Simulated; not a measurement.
# Sb2Ag2Mg2Pd, HSE06: a self-consistent calculation at fixed positions

Program: an electronic-structure code (development build), plane waves with its own PAW datasets. The cell is a crystal's, with a point defect. It was generated, and needn't be a real material.

## Input

Lengths are in Å, energies in eV and positions fractional. Keys for the starting density, mixing and convergence are left out.

```yaml
crystal:
  lattice:
    - [4.485853, 0.151833, 0.025181]
    - [0.151833, 4.622255, -0.046976]
    - [0.039251, -0.073225, 7.129678]
  atoms:
    - { symbol: Sb, position: [0.263178, 0.23522, 0.727464] }
    - { symbol: Sb, position: [0.754191, 0.73951, 0.286315] }
    - { symbol: Ag, position: [0.760778, 0.230606, 0.000296] }
    - { symbol: Ag, position: [0.268653, 0.746828, 0.005269] }
    - { symbol: Mg, position: [0.26614, 0.232778, 0.336099] }
    - { symbol: Mg, position: [0.729202, 0.748742, 0.666478] }
    - { symbol: Pd, position: [0.239262, 0.72161, 0.470724] }
kpoints:
  mp_grid: { grid: [2, 2, 2], shift: [0, 0, 0] }
magnetization:
  spin_polarized: false
scf:
  occupations: { method: fermi_dirac }
hamiltonian:
  pseudopotentials: { kind: paw }
  xc: hse06
basis:
  ecutwfc: 420
```

## Result

The hybrid ran on the mesh above. Its free energy and density were then corrected to a 4×4×3 mesh, by adding the change that a PBE run showed between the two meshes.

- Free energy: -38990.1927 eV per cell, -5570.0275 eV per atom (its zero depends on the PAW datasets)
- Valence electrons: 106
- k-points at the start of the run: 8
- Spin: not polarised

Electrons near each atom are the smooth valence density's integral over a sphere (radii in Å: Sb 1.40, Ag 1.40, Mg 1.40, Pd 1.40). The spheres may overlap, only waves up to 11 Å⁻¹ are summed, and the values aren't ionic charges.

| Atom | Electrons |
|---|---|
| Sb 1 | 13.14 |
| Sb 2 | 13.26 |
| Ag 3 | 17.99 |
| Ag 4 | 17.96 |
| Mg 5 | 9.03 |
| Mg 6 | 8.93 |
| Pd 7 | 17.64 |

Long-wave Fourier components of the smooth valence density, as its integral over the cell times exp(-iG·r), in electrons:

| h k l | d, Å | Re | Im |
|---|---|---|---|
| 0 0 1 | 7.128 | 4.48 | -3.36 |
| 0 1 0 | 4.614 | 0.11 | 14.8 |
| 1 0 0 | 4.478 | -2.34 | -14.6 |
| 0 1 -1 | 3.911 | -7.02 | -15.5 |
| 0 1 1 | 3.837 | 13.9 | -12.7 |
| 1 0 1 | 3.813 | 3.89 | 11.3 |
| 1 0 -1 | 3.771 | -5.10 | 14.1 |
| 0 0 2 | 3.564 | 14.4 | 5.55 |
| 1 1 0 | 3.326 | 5.36 | 0.95 |
| 1 -1 0 | 3.111 | -5.43 | 2.54 |
| 1 1 -1 | 3.021 | 23.6 | -0.10 |
| 1 1 1 | 3.007 | 25.6 | -5.42 |
| 1 -1 1 | 2.875 | -24.2 | 6.11 |
| 0 1 -2 | 2.850 | -3.96 | 11.2 |

This state isn't known to be the ground state.
